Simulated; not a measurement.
# NaScSe3O2Ho2, BLYP: a self-consistent calculation at fixed positions

Program: an electronic-structure code (development build), plane waves with its own PAW datasets. The cell is a stack of two films. It was generated, and needn't be a real material.

## Input

Lengths are in Å, energies in eV and positions fractional. Keys for the starting density, mixing and convergence are left out.

```yaml
crystal:
  lattice:
    - [7.112143, 0.000627, 0.002697]
    - [-0.535585, 3.842305, -0.002807]
    - [0.002701, -0.004824, 7.118882]
  atoms:
    - { symbol: Na, position: [0.853735, 0.021907, 0.173949] }
    - { symbol: Sc, position: [0.306664, 0.717098, 0.420651] }
    - { symbol: Se, position: [0.537731, 0.359285, 0.297226] }
    - { symbol: Se, position: [0.127211, 0.677051, 0.064789] }
    - { symbol: O, position: [0.332273, 0.111708, 0.570112] }
    - { symbol: O, position: [0.085436, 0.133829, 0.858186] }
    - { symbol: Ho, position: [0.006132, 0.113224, 0.587034], spin: 4.0 }
    - { symbol: Ho, position: [0.42343, 0.099987, 0.868781], spin: -4.0 }
    - { symbol: Se, position: [0.712985, 0.594594, 0.737602] }
kpoints:
  mp_grid: { grid: [3, 5, 3], shift: [0.5, 0.0, 0.5] }
magnetization:
  spin_polarized: true
scf:
  occupations: { method: fermi_dirac }
hamiltonian:
  pseudopotentials: { kind: paw }
  xc: blyp
basis:
  ecutwfc: 420
```

## Result

- Free energy: -43901.6669 eV per cell, -4877.9630 eV per atom (its zero depends on the PAW datasets)
- Energy extrapolated to zero smearing: -43901.5426 eV per cell
- Valence electrons: 122
- k-points at the start of the run: 23
- Spin: collinear
- Total spin moment of the cell: about 0.1 μB

Electrons near each atom are the smooth valence density's integral over a sphere (radii in Å: Na 1.40, Sc 1.40, Se 1.40, O 0.95, Ho 1.40). The spheres may overlap, only waves up to 11 Å⁻¹ are summed, and the values aren't ionic charges. The spin moments are the program's own, from other spheres that don't overlap.

| Atom | Electrons | Spin moment, μB |
|---|---|---|
| Na 1 | 8.31 | 0.00 |
| Sc 2 | 10.03 | 0.00 |
| Se 3 | 15.09 | -0.01 |
| Se 4 | 14.95 | 0.03 |
| O 5 | 5.76 | 0.00 |
| O 6 | 5.63 | 0.06 |
| Ho 7 | 19.13 | 3.53 |
| Ho 8 | 18.86 | -3.58 |
| Se 9 | 15.06 | -0.01 |

Long-wave Fourier components of the smooth valence density, as its integral over the cell times exp(-iG·r), in electrons:

| h k l | d, Å | Re | Im |
|---|---|---|---|
| 0 0 1 | 7.119 | -1.40 | 13.4 |
| 1 0 0 | 7.044 | -1.61 | -12.5 |
| 1 0 1 | 5.009 | -4.13 | 0.01 |
| 1 0 -1 | 5.006 | 0.36 | -6.87 |
| 0 1 0 | 3.842 | 13.4 | -11.5 |
| 1 -1 0 | 3.588 | 10.8 | -20.6 |
| 0 0 2 | 3.559 | -6.29 | -1.10 |
| 2 0 0 | 3.522 | 15.5 | -0.53 |
| 0 1 -1 | 3.383 | -6.98 | -4.38 |
| 0 1 1 | 3.379 | 6.52 | 20.9 |
| 1 -1 1 | 3.206 | -8.16 | 1.72 |
| 1 -1 -1 | 3.202 | -26.2 | -23.7 |
| 1 1 0 | 3.193 | 13.2 | -3.19 |
| 1 0 2 | 3.178 | 27.7 | -62.9 |

This state isn't known to be the ground state. An open f shell has many self-consistent states, and a run often ends in a higher one.
